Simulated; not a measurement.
# Ca2Bi4, PBE: a self-consistent calculation at fixed positions

Program: an electronic-structure code (development build), plane waves with its own PAW datasets. The cell is strained, with displaced atoms. It was generated, and needn't be a real material.

## Input

Lengths are in Å, energies in eV and positions fractional. Keys for the starting density, mixing and convergence are left out.

```yaml
crystal:
  lattice:
    - [4.746234, -0.028833, 0.008806]
    - [2.425507, -8.626378, 0.041531]
    - [-0.008648, 0.020067, -4.661281]
  atoms:
    - { symbol: Ca, position: [0.98955, 0.824874, 0.850948] }
    - { symbol: Ca, position: [0.844188, 0.240056, 0.291487] }
    - { symbol: Bi, position: [0.457028, 0.135416, 0.718324] }
    - { symbol: Bi, position: [0.512836, 0.867499, 0.230381] }
    - { symbol: Bi, position: [0.747224, 0.524716, 0.739136] }
    - { symbol: Bi, position: [0.257444, 0.543269, 0.230142] }
kpoints:
  mp_grid: { grid: [4, 2, 4], shift: [0.5, 0.5, 0.0] }
magnetization:
  spin_polarized: false
scf:
  occupations: { method: fermi_dirac }
  lower_state_search: "off"
hamiltonian:
  pseudopotentials: { kind: paw }
  xc: pbe
basis:
  ecutwfc: 420
```

## Result

- Free energy: -53222.1124 eV per cell, -8870.3521 eV per atom (its zero depends on the PAW datasets)
- Energy extrapolated to zero smearing: -53222.0606 eV per cell
- Valence electrons: 80
- k-points at the start of the run: 16
- Spin: not polarised

Electrons near each atom are the smooth valence density's integral over a sphere (radii in Å: Ca 1.40, Bi 1.40). The spheres may overlap, only waves up to 11 Å⁻¹ are summed, and the values aren't ionic charges.

| Atom | Electrons |
|---|---|
| Ca 1 | 8.55 |
| Ca 2 | 8.41 |
| Bi 3 | 12.87 |
| Bi 4 | 12.88 |
| Bi 5 | 12.84 |
| Bi 6 | 12.85 |

Long-wave Fourier components of the smooth valence density, as its integral over the cell times exp(-iG·r), in electrons:

| h k l | d, Å | Re | Im |
|---|---|---|---|
| 0 1 0 | 8.611 | -3.79 | 4.66 |
| 0 0 1 | 4.661 | 2.31 | -1.20 |
| 1 1 0 | 4.590 | -6.19 | 1.20 |
| 1 0 0 | 4.561 | -10.9 | 4.56 |
| 0 2 0 | 4.306 | 5.59 | -3.82 |
| 0 1 -1 | 4.114 | -4.11 | 6.69 |
| 0 1 1 | 4.085 | 5.55 | 9.88 |
| 1 2 0 | 3.680 | -10.9 | 0.28 |
| 1 -1 0 | 3.636 | -12.1 | -2.83 |
| 1 1 -1 | 3.280 | 2.19 | 11.9 |
| 1 0 -1 | 3.262 | 13.0 | -4.39 |
| 1 1 1 | 3.261 | 0.01 | -3.76 |
| 1 0 1 | 3.258 | -6.54 | 0.06 |
| 0 2 -1 | 3.176 | -10.4 | 1.94 |

This state isn't known to be the ground state.
